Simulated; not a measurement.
# CH4, PBEsol: a self-consistent calculation at fixed positions

Program: an electronic-structure code (development build), plane waves with its own PAW datasets. The system is an isolated atom, molecule or cluster in a periodic box.

## Input

Lengths are in Å, energies in eV and positions fractional. Keys for the starting density, mixing and convergence are left out.

```yaml
crystal:
  lattice:
    - [10.910574, 0.0, 0.0]
    - [0.0, 11.116048, 0.0]
    - [0.0, 0.0, 10.816413]
  atoms:
    - { symbol: C, position: [0.498519418, 0.488141575, 0.541064275] }
    - { symbol: H, position: [0.511237905, 0.489069788, 0.431769953] }
    - { symbol: H, position: [0.571956307, 0.467997871, 0.568230047] }
    - { symbol: H, position: [0.47429402, 0.579868455, 0.566597969] }
    - { symbol: H, position: [0.428043693, 0.420131545, 0.555903893] }
kpoints:
  mp_grid: { grid: [1, 1, 1], shift: [0.0, 0.0, 0.0] }
magnetization:
  spin_polarized: false
scf:
  occupations: { method: gaussian, width: 0.1274 }
  lower_state_search: "off"
hamiltonian:
  pseudopotentials: { kind: paw }
  xc: pbesol
basis:
  ecutwfc: 420
```

## Result

- Free energy: -309.0784 eV per cell, -61.8157 eV per atom (its zero depends on the PAW datasets)
- Energy extrapolated to zero smearing: -309.0784 eV per cell
- Valence electrons: 8
- k-points at the start of the run: 1
- Spin: not polarised

Electrons near each atom are the smooth valence density's integral over a sphere (radii in Å: C 1.06, H 0.66). The spheres may overlap, only waves up to 11 Å⁻¹ are summed, and the values aren't ionic charges.

| Atom | Electrons |
|---|---|
| C 1 | 4.74 |
| H 2 | 0.76 |
| H 3 | 1.18 |
| H 4 | 0.86 |
| H 5 | 0.86 |

Long-wave Fourier components of the smooth valence density, as its integral over the cell times exp(-iG·r), in electrons:

| h k l | d, Å | Re | Im |
|---|---|---|---|
| 0 1 0 | 11.116 | -7.46 | -0.54 |
| 1 0 0 | 10.911 | -7.51 | -0.13 |
| 0 0 1 | 10.816 | -7.26 | 1.70 |
| 1 1 0 | 7.787 | 6.98 | 0.54 |
| 1 -1 0 | 7.787 | 7.05 | -0.40 |
| 0 1 1 | 7.752 | 6.88 | -1.06 |
| 0 1 -1 | 7.752 | 6.69 | 2.06 |
| 1 0 1 | 7.681 | 6.89 | -1.45 |
| 1 0 -1 | 7.681 | 6.76 | 1.70 |
| 1 1 1 | 6.319 | -6.47 | 0.93 |
| 1 1 -1 | 6.319 | -6.22 | -1.94 |
| 1 -1 1 | 6.319 | -6.39 | 1.82 |
| 1 -1 -1 | 6.319 | -6.45 | -1.08 |
| 0 2 0 | 5.558 | 6.08 | 0.96 |

This state isn't known to be the ground state.
